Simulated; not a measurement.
# F8Na2Au2, PBE: a self-consistent calculation at fixed positions

Program: an electronic-structure code (development build), plane waves with its own PAW datasets. The cell is strained, with displaced atoms. It was generated, and needn't be a real material.

## Input

Lengths are in Å, energies in eV and positions fractional. Keys for the starting density, mixing and convergence are left out.

```yaml
crystal:
  lattice:
    - [-0.042177, 5.559248, -0.099053]
    - [5.398663, -0.042177, 0.228688]
    - [2.465572, 2.850652, -5.144263]
  atoms:
    - { symbol: F, position: [0.822168, 0.302055, 0.733326] }
    - { symbol: F, position: [0.297587, 0.476519, 0.730148] }
    - { symbol: F, position: [0.475112, 0.97668, 0.708783] }
    - { symbol: F, position: [0.977663, 0.798877, 0.727589] }
    - { symbol: F, position: [0.685894, 0.510889, 0.291847] }
    - { symbol: F, position: [0.158217, 0.686097, 0.279023] }
    - { symbol: F, position: [0.041751, 0.181297, 0.270761] }
    - { symbol: F, position: [0.547336, 0.039312, 0.260706] }
    - { symbol: Na, position: [0.239736, 0.247335, 0.51291] }
    - { symbol: Na, position: [0.730308, 0.767577, 0.524775] }
    - { symbol: Au, position: [0.468582, 0.984259, 0.013546] }
    - { symbol: Au, position: [0.011559, 0.548943, 0.977249] }
kpoints:
  mp_grid: { grid: [4, 4, 4], shift: [0.5, 0.0, 0.0] }
magnetization:
  spin_polarized: false
scf:
  occupations: { method: fermi_dirac, width: 0.0272 }
  lower_state_search: "off"
hamiltonian:
  pseudopotentials: { kind: paw }
  xc: pbe
basis:
  ecutwfc: 420
```

## Result

- Free energy: -35734.5098 eV per cell, -2977.8758 eV per atom (its zero depends on the PAW datasets)
- Energy extrapolated to zero smearing: -35734.5098 eV per cell
- Valence electrons: 112
- k-points at the start of the run: 32
- Spin: not polarised

Electrons near each atom are the smooth valence density's integral over a sphere (radii in Å: F 0.96, Na 1.40, Au 1.40). The spheres may overlap, only waves up to 11 Å⁻¹ are summed, and the values aren't ionic charges.

| Atom | Electrons |
|---|---|
| F 1 | 6.63 |
| F 2 | 6.79 |
| F 3 | 6.73 |
| F 4 | 6.81 |
| F 5 | 6.71 |
| F 6 | 6.69 |
| F 7 | 6.63 |
| F 8 | 6.70 |
| Na 9 | 8.44 |
| Na 10 | 8.52 |
| Au 11 | 18.06 |
| Au 12 | 18.54 |

Long-wave Fourier components of the smooth valence density, as the integral over the cell of the density times exp(-iG·r), in electrons:

| h k l | d, Å | Re | Im |
|---|---|---|---|
| 0 0 1 | 5.193 | 7.28 | 2.69 |
| 1 0 1 | 4.971 | 1.29 | -0.83 |
| 0 1 0 | 4.950 | 1.53 | 4.99 |
| 1 0 0 | 4.830 | 1.81 | -3.81 |
| 0 1 1 | 4.627 | -1.94 | 1.75 |
| 1 -1 0 | 3.893 | -24.9 | -3.24 |
| 1 1 1 | 3.841 | -21.6 | -0.70 |
| 1 -1 1 | 3.248 | -37.7 | -5.37 |
| 1 1 0 | 3.141 | -34.5 | 2.32 |
| 1 1 2 | 3.038 | -34.6 | 2.49 |
| 0 1 -1 | 3.028 | 1.96 | 7.07 |
| 1 -1 -1 | 2.996 | -32.1 | -4.47 |
| 1 0 2 | 2.985 | -3.01 | 3.72 |
| 1 0 -1 | 2.894 | 0.43 | -5.53 |

This state isn't known to be the ground state.
